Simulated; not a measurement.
# Si7Ca4Cu8, r2SCAN: a self-consistent calculation at fixed positions

Program: an electronic-structure code (development build), plane waves with its own PAW datasets. The cell is a crystal's, with a point defect. It was generated, and needn't be a real material.

## Input

Lengths are in Å, energies in eV and positions fractional. Keys for the starting density, mixing and convergence are left out.

```yaml
crystal:
  lattice:
    - [-2.011581, 2.010219, 4.946015]
    - [8.024099, -0.01902, -0.001295]
    - [-0.01902, 8.011728, 0.004092]
  atoms:
    - { symbol: Si, position: [0.796049, 0.706967, 0.289679] }
    - { symbol: Si, position: [0.768771, 0.18185, 0.814718] }
    - { symbol: Si, position: [0.739795, 0.698261, 0.830617] }
    - { symbol: Si, position: [0.227283, 0.307301, 0.196239] }
    - { symbol: Si, position: [0.241662, 0.806965, 0.188962] }
    - { symbol: Si, position: [0.26971, 0.306775, 0.666483] }
    - { symbol: Si, position: [0.234494, 0.804623, 0.693488] }
    - { symbol: Ca, position: [0.973348, 0.986224, 0.002861] }
    - { symbol: Ca, position: [0.017782, 0.48982, 0.990929] }
    - { symbol: Ca, position: [0.014806, 0.999477, 0.506293] }
    - { symbol: Ca, position: [0.029387, 0.506853, 0.478185] }
    - { symbol: Cu, position: [0.519165, 0.123239, 0.631769] }
    - { symbol: Cu, position: [0.506837, 0.622696, 0.629586] }
    - { symbol: Cu, position: [0.500331, 0.119944, 0.130454] }
    - { symbol: Cu, position: [0.482371, 0.624031, 0.136769] }
    - { symbol: Cu, position: [0.527262, 0.372449, 0.879826] }
    - { symbol: Cu, position: [0.509326, 0.884117, 0.872385] }
    - { symbol: Cu, position: [0.476577, 0.366261, 0.389122] }
    - { symbol: Cu, position: [0.494573, 0.883677, 0.364378] }
kpoints:
  mp_grid: { grid: [4, 3, 3], shift: [0.0, 0.5, 0.0] }
magnetization:
  spin_polarized: false
scf:
  occupations: { method: fermi_dirac }
  lower_state_search: "off"
hamiltonian:
  pseudopotentials: { kind: paw }
  xc: r2scan
basis:
  ecutwfc: 500
```

## Result

- Free energy: -64815.4359 eV per cell, -3411.3387 eV per atom (its zero depends on the PAW datasets)
- Energy extrapolated to zero smearing: -64815.3271 eV per cell
- Valence electrons: 220
- k-points at the start of the run: 19
- Spin: not polarised

Electrons near each atom are the smooth valence density's integral over a sphere (radii in Å: Si 1.40, Ca 1.40, Cu 1.40). The spheres may overlap, only waves up to 11 Å⁻¹ are summed, and the values aren't ionic charges.

| Atom | Electrons |
|---|---|
| Si 1 | 3.58 |
| Si 2 | 3.64 |
| Si 3 | 3.61 |
| Si 4 | 3.37 |
| Si 5 | 3.77 |
| Si 6 | 3.76 |
| Si 7 | 3.48 |
| Ca 8 | 8.55 |
| Ca 9 | 8.49 |
| Ca 10 | 8.53 |
| Ca 11 | 8.51 |
| Cu 12 | 18.64 |
| Cu 13 | 18.67 |
| Cu 14 | 18.60 |
| Cu 15 | 18.88 |
| Cu 16 | 18.67 |
| Cu 17 | 18.92 |
| Cu 18 | 18.72 |
| Cu 19 | 18.63 |

Long-wave Fourier components of the smooth valence density, as its integral over the cell times exp(-iG·r), in electrons:

| h k l | d, Å | Re | Im |
|---|---|---|---|
| 0 1 0 | 7.435 | 2.00 | 1.84 |
| 0 0 1 | 7.423 | 1.15 | 1.69 |
| 0 1 1 | 5.656 | 5.56 | 1.78 |
| 1 -1 0 | 5.095 | -2.21 | 1.96 |
| 1 0 1 | 5.093 | -10.1 | 5.50 |
| 1 0 0 | 4.945 | -104 | -2.65 |
| 1 -1 1 | 4.929 | -2.64 | 0.02 |
| 0 1 -1 | 4.925 | -1.99 | 0.24 |
| 1 1 1 | 3.724 | 1.81 | 3.57 |
| 1 -1 -1 | 3.722 | -6.36 | 2.15 |
| 1 -2 0 | 3.718 | 14.1 | -1.69 |
| 0 2 0 | 3.717 | 19.9 | 2.46 |
| 1 0 2 | 3.714 | 21.4 | 1.89 |
| 0 0 2 | 3.712 | 12.8 | 0.29 |

This state isn't known to be the ground state.
